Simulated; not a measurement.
# EuS, r2SCAN: a self-consistent calculation at fixed positions

Program: an electronic-structure code (development build), plane waves with its own PAW datasets. The cell is a known structure type with other elements put in, at an estimated volume. It was generated, and needn't be a real material.

## Input

Lengths are in Å, energies in eV and positions fractional. Keys for the starting density, mixing and convergence are left out.

```yaml
crystal:
  lattice:
    - [0.0, 3.02506588, 3.02506588]
    - [3.02506588, 0.0, 3.02506588]
    - [3.02506588, 3.02506588, 0.0]
  atoms:
    - { symbol: Eu, position: [0.0, 0.0, 0.0], spin: 7.0 }
    - { symbol: S, position: [0.5, 0.5, 0.5] }
kpoints:
  mp_grid: { grid: [5, 5, 5], shift: [0.0, 0.0, 0.0] }
magnetization:
  spin_polarized: true
scf:
  occupations: { method: fermi_dirac, width: 0.0422 }
hamiltonian:
  pseudopotentials: { kind: paw }
  xc: r2scan
basis:
  ecutwfc: 500
```

## Result

- Free energy: -9690.8902 eV per cell, -4845.4451 eV per atom (its zero depends on the PAW datasets)
- Energy extrapolated to zero smearing: -9690.8867 eV per cell
- Valence electrons: 23
- k-points at the start of the run: 10
- Spin: collinear
- Total spin moment of the cell: about 7.0 μB

Electrons near each atom are the smooth valence density's integral over a sphere (radii in Å: Eu 1.40, S 1.32). The spheres may overlap, only waves up to 11 Å⁻¹ are summed, and the values aren't ionic charges. The spin moments are the program's own, from other spheres that don't overlap.

| Atom | Electrons | Spin moment, μB |
|---|---|---|
| Eu 1 | 14.77 | 6.84 |
| S 2 | 5.36 | -0.07 |

Long-wave Fourier components of the smooth valence density, as its integral over the cell times exp(-iG·r), in electrons:

| h k l | d, Å | Re | Im |
|---|---|---|---|
| 0 0 1 | 3.493 | 7.59 | 0.00 |
| 0 1 0 | 3.493 | 7.59 | 0.00 |
| 1 0 0 | 3.493 | 7.59 | 0.00 |
| 1 1 1 | 3.493 | 7.59 | 0.00 |
| 0 1 1 | 3.025 | 12.6 | 0.00 |
| 1 0 1 | 3.025 | 12.6 | 0.00 |
| 1 1 0 | 3.025 | 12.6 | 0.00 |
| 0 1 -1 | 2.139 | 7.74 | 0.00 |
| 1 0 -1 | 2.139 | 7.74 | 0.00 |
| 1 1 2 | 2.139 | 7.74 | 0.00 |
| 1 2 1 | 2.139 | 7.74 | 0.00 |
| 1 -1 0 | 2.139 | 7.74 | 0.00 |
| 2 1 1 | 2.139 | 7.74 | 0.00 |
| 1 1 -1 | 1.824 | 4.79 | 0.00 |

This state isn't known to be the ground state.
